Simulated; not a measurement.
# Ir4Sr2O8, r2SCAN: a self-consistent calculation at fixed positions

Program: an electronic-structure code (development build), plane waves with its own PAW datasets. The cell is a known structure type with other elements put in, at an estimated volume. It was generated, and needn't be a real material.

## Input

Lengths are in Å, energies in eV and positions fractional. Keys for the starting density, mixing and convergence are left out.

```yaml
crystal:
  lattice:
    - [0.0, 6.08862, 0.0]
    - [6.08862, 0.0, 0.0]
    - [3.04431, 3.04431, -5.008144]
  atoms:
    - { symbol: Ir, position: [0.5, 0.5, 0.0] }
    - { symbol: Ir, position: [0.0, 0.5, 0.5] }
    - { symbol: Ir, position: [0.0, 0.5, 0.0] }
    - { symbol: Ir, position: [0.0, 0.0, 0.5] }
    - { symbol: Sr, position: [0.375, 0.125, 0.75] }
    - { symbol: Sr, position: [0.625, 0.875, 0.25] }
    - { symbol: O, position: [0.3464, 0.4608, 0.3534] }
    - { symbol: O, position: [0.9608, 0.3002, 0.8534] }
    - { symbol: O, position: [0.8002, 0.1858, 0.3534] }
    - { symbol: O, position: [0.6858, 0.8464, 0.8534] }
    - { symbol: O, position: [0.6536, 0.5392, 0.6466] }
    - { symbol: O, position: [0.0392, 0.6998, 0.1466] }
    - { symbol: O, position: [0.1998, 0.8142, 0.6466] }
    - { symbol: O, position: [0.3142, 0.1536, 0.1466] }
kpoints:
  mp_grid: { grid: [4, 4, 4], shift: [0.0, 0.0, 0.0] }
magnetization:
  spin_polarized: false
scf:
  occupations: { method: fermi_dirac }
  lower_state_search: "off"
hamiltonian:
  pseudopotentials: { kind: paw }
  xc: r2scan
basis:
  ecutwfc: 500
```

## Result

- Free energy: -59451.9023 eV per cell, -4246.5645 eV per atom (its zero depends on the PAW datasets)
- Energy extrapolated to zero smearing: -59451.7513 eV per cell
- Valence electrons: 136
- k-points at the start of the run: 14
- Spin: not polarised

Electrons near each atom are the smooth valence density's integral over a sphere (radii in Å: Ir 1.40, Sr 1.40, O 0.95). The spheres may overlap, only waves up to 11 Å⁻¹ are summed, and the values aren't ionic charges.

| Atom | Electrons |
|---|---|
| Ir 1 | 16.40 |
| Ir 2 | 16.40 |
| Ir 3 | 16.40 |
| Ir 4 | 16.40 |
| Sr 5 | 8.05 |
| Sr 6 | 8.05 |
| O 7 | 5.77 |
| O 8 | 5.77 |
| O 9 | 5.77 |
| O 10 | 5.77 |
| O 11 | 5.77 |
| O 12 | 5.77 |
| O 13 | 5.77 |
| O 14 | 5.77 |

Long-wave Fourier components of the smooth valence density, as its integral over the cell times exp(-iG·r), in electrons:

| h k l | d, Å | Re | Im |
|---|---|---|---|
| 0 1 0 | 5.203 | -20.9 | 0.00 |
| 0 1 1 | 5.203 | -20.9 | 0.00 |
| 1 0 0 | 5.203 | 20.9 | 0.00 |
| 1 0 1 | 5.203 | -20.9 | 0.00 |
| 1 1 0 | 3.265 | -7.34 | 0.00 |
| 1 1 2 | 3.265 | 7.34 | 0.00 |
| 1 -1 1 | 3.265 | 7.34 | 0.00 |
| 1 -1 -1 | 3.265 | -7.34 | 0.00 |
| 0 2 1 | 3.044 | -10.2 | 0.00 |
| 2 0 1 | 3.044 | 10.2 | 0.00 |
| 0 1 2 | 2.928 | -14.0 | 0.00 |
| 0 1 -1 | 2.928 | -14.0 | 0.00 |
| 1 0 2 | 2.928 | 14.0 | 0.00 |
| 1 0 -1 | 2.928 | -14.0 | 0.00 |

This state isn't known to be the ground state.
